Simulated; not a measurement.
# Mo2Cl6, a composed functional: a self-consistent calculation at fixed positions

Program: an electronic-structure code (development build), plane waves with its own PAW datasets. The cell matches entry 5910110 of the Crystallography Open Database, at 1.004 times its volume per atom.

## Input

Lengths are in Å, energies in eV and positions fractional. Keys for the starting density, mixing and convergence are left out.

```yaml
crystal:
  lattice:
    - [3.050507, 4.879709, 0.0]
    - [3.050507, -4.879709, 0.0]
    - [4.137172, 0.0, -5.99718]
  atoms:
    - { symbol: Mo, position: [0.1417, 0.8583, 0.0] }
    - { symbol: Mo, position: [0.8583, 0.1417, 0.0] }
    - { symbol: Cl, position: [0.672, 0.332, 0.777] }
    - { symbol: Cl, position: [0.668, 0.328, 0.223] }
    - { symbol: Cl, position: [0.328, 0.668, 0.223] }
    - { symbol: Cl, position: [0.332, 0.672, 0.777] }
    - { symbol: Cl, position: [0.008, 0.008, 0.726] }
    - { symbol: Cl, position: [0.992, 0.992, 0.274] }
kpoints:
  mp_grid: { grid: [2, 2, 2], shift: [0, 0, 0] }
magnetization:
  spin_polarized: false
scf:
  occupations: { method: fermi_dirac }
hamiltonian:
  pseudopotentials: { kind: paw }
  xc:
    exchange: pbe
    correlation: pbe
    exx: { coeff: 0.276, omega: 0.158 }
basis:
  ecutwfc: 420
```

## Result

The hybrid ran on the mesh above. Its free energy and density were then corrected to a 4×4×3 mesh, by adding the change that a PBE run showed between the two meshes.

- Free energy: -16403.6063 eV per cell, -2050.4508 eV per atom (its zero depends on the PAW datasets)
- Valence electrons: 70
- k-points at the start of the run: 6
- Spin: not polarised

Electrons near each atom are the smooth valence density's integral over a sphere (radii in Å: Mo 1.40, Cl 1.28). The spheres may overlap, only waves up to 11 Å⁻¹ are summed, and the values aren't ionic charges.

| Atom | Electrons |
|---|---|
| Mo 1 | 12.50 |
| Mo 2 | 12.50 |
| Cl 3 | 6.27 |
| Cl 4 | 6.27 |
| Cl 5 | 6.27 |
| Cl 6 | 6.27 |
| Cl 7 | 6.28 |
| Cl 8 | 6.28 |

Long-wave Fourier components of the smooth valence density, as its integral over the cell times exp(-iG·r), in electrons:

| h k l | d, Å | Re | Im |
|---|---|---|---|
| 0 0 1 | 5.997 | 25.6 | 0.00 |
| 0 1 1 | 4.985 | 10.7 | 0.00 |
| 1 0 1 | 4.985 | 10.7 | 0.00 |
| 1 -1 0 | 4.880 | -5.20 | 0.00 |
| 0 1 0 | 4.465 | 13.2 | 0.00 |
| 1 0 0 | 4.465 | 13.2 | 0.00 |
| 1 -1 1 | 3.785 | -6.58 | 0.00 |
| 1 -1 -1 | 3.785 | -6.58 | 0.00 |
| 0 1 2 | 3.411 | 10.2 | 0.00 |
| 1 0 2 | 3.411 | 10.2 | 0.00 |
| 1 1 1 | 3.002 | 17.6 | 0.00 |
| 0 0 2 | 2.999 | -4.44 | 0.00 |
| 0 1 -1 | 2.940 | 7.06 | 0.00 |
| 1 0 -1 | 2.940 | 7.06 | 0.00 |

This state isn't known to be the ground state.
